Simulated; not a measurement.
# Lu2Co2O6, a composed functional: a self-consistent calculation at fixed positions

Program: an electronic-structure code (development build), plane waves with its own PAW datasets. The cell is a known structure type with other elements put in, then strained and with its atoms displaced. It was generated, and needn't be a real material.

## Input

Lengths are in Å, energies in eV and positions fractional. Keys for the starting density, mixing and convergence are left out.

```yaml
crystal:
  lattice:
    - [2.622179, 4.662196, -0.037826]
    - [-2.674771, 4.69256, -0.025372]
    - [0.006398, -3.150865, 4.889948]
  atoms:
    - { symbol: Lu, position: [0.223347, 0.209345, 0.627135] }
    - { symbol: Lu, position: [0.72354, 0.707409, 0.129311] }
    - { symbol: Co, position: [0.977697, 0.006687, 0.993142] }
    - { symbol: Co, position: [0.505162, 0.505375, 0.503957] }
    - { symbol: O, position: [0.097455, 0.396032, 0.290438] }
    - { symbol: O, position: [0.809668, 0.120142, 0.320023] }
    - { symbol: O, position: [0.426274, 0.787327, 0.322635] }
    - { symbol: O, position: [0.283112, 0.912756, 0.813528] }
    - { symbol: O, position: [0.894236, 0.632847, 0.813666] }
    - { symbol: O, position: [0.624662, 0.295289, 0.8178] }
kpoints:
  mp_grid: { grid: [4, 4, 4], shift: [0.0, 0.0, 0.0] }
magnetization:
  spin_polarized: false
scf:
  occupations: { method: fermi_dirac, width: 0.0211 }
  lower_state_search: "off"
hamiltonian:
  pseudopotentials: { kind: paw }
  xc: { exchange: { b88: 0.37, slater: 0.63 }, correlation: pbesol }
basis:
  ecutwfc: 420
```

## Result

- Free energy: -42607.2822 eV per cell, -4260.7282 eV per atom (its zero depends on the PAW datasets)
- Energy extrapolated to zero smearing: -42607.2822 eV per cell
- Valence electrons: 120
- k-points at the start of the run: 36
- Spin: not polarised

Electrons near each atom are the smooth valence density's integral over a sphere (radii in Å: Lu 1.40, Co 1.39, O 0.95). The spheres may overlap, only waves up to 11 Å⁻¹ are summed, and the values aren't ionic charges.

| Atom | Electrons |
|---|---|
| Lu 1 | 23.31 |
| Lu 2 | 23.45 |
| Co 3 | 16.74 |
| Co 4 | 16.47 |
| O 5 | 5.64 |
| O 6 | 5.61 |
| O 7 | 5.60 |
| O 8 | 5.58 |
| O 9 | 5.61 |
| O 10 | 5.65 |

Long-wave Fourier components of the smooth valence density, as its integral over the cell times exp(-iG·r), in electrons:

| h k l | d, Å | Re | Im |
|---|---|---|---|
| 0 0 1 | 4.869 | 0.17 | 0.68 |
| 1 1 -1 | 4.472 | 1.13 | 1.28 |
| 0 1 0 | 4.412 | 0.11 | -0.26 |
| 1 0 0 | 4.363 | 0.73 | 3.82 |
| 0 1 -1 | 3.916 | -4.74 | 19.1 |
| 1 1 0 | 3.914 | -6.16 | -20.3 |
| 1 0 -1 | 3.903 | -2.70 | 26.0 |
| 1 1 -2 | 2.897 | 36.9 | -30.2 |
| 0 1 1 | 2.864 | 37.8 | 27.7 |
| 1 0 1 | 2.842 | 41.8 | 26.9 |
| 1 2 -1 | 2.700 | 43.2 | -2.78 |
| 2 1 -1 | 2.674 | 42.3 | -3.47 |
| 1 -1 0 | 2.648 | 44.4 | -0.70 |
| 1 0 -2 | 2.476 | 0.12 | 0.46 |

This state isn't known to be the ground state.
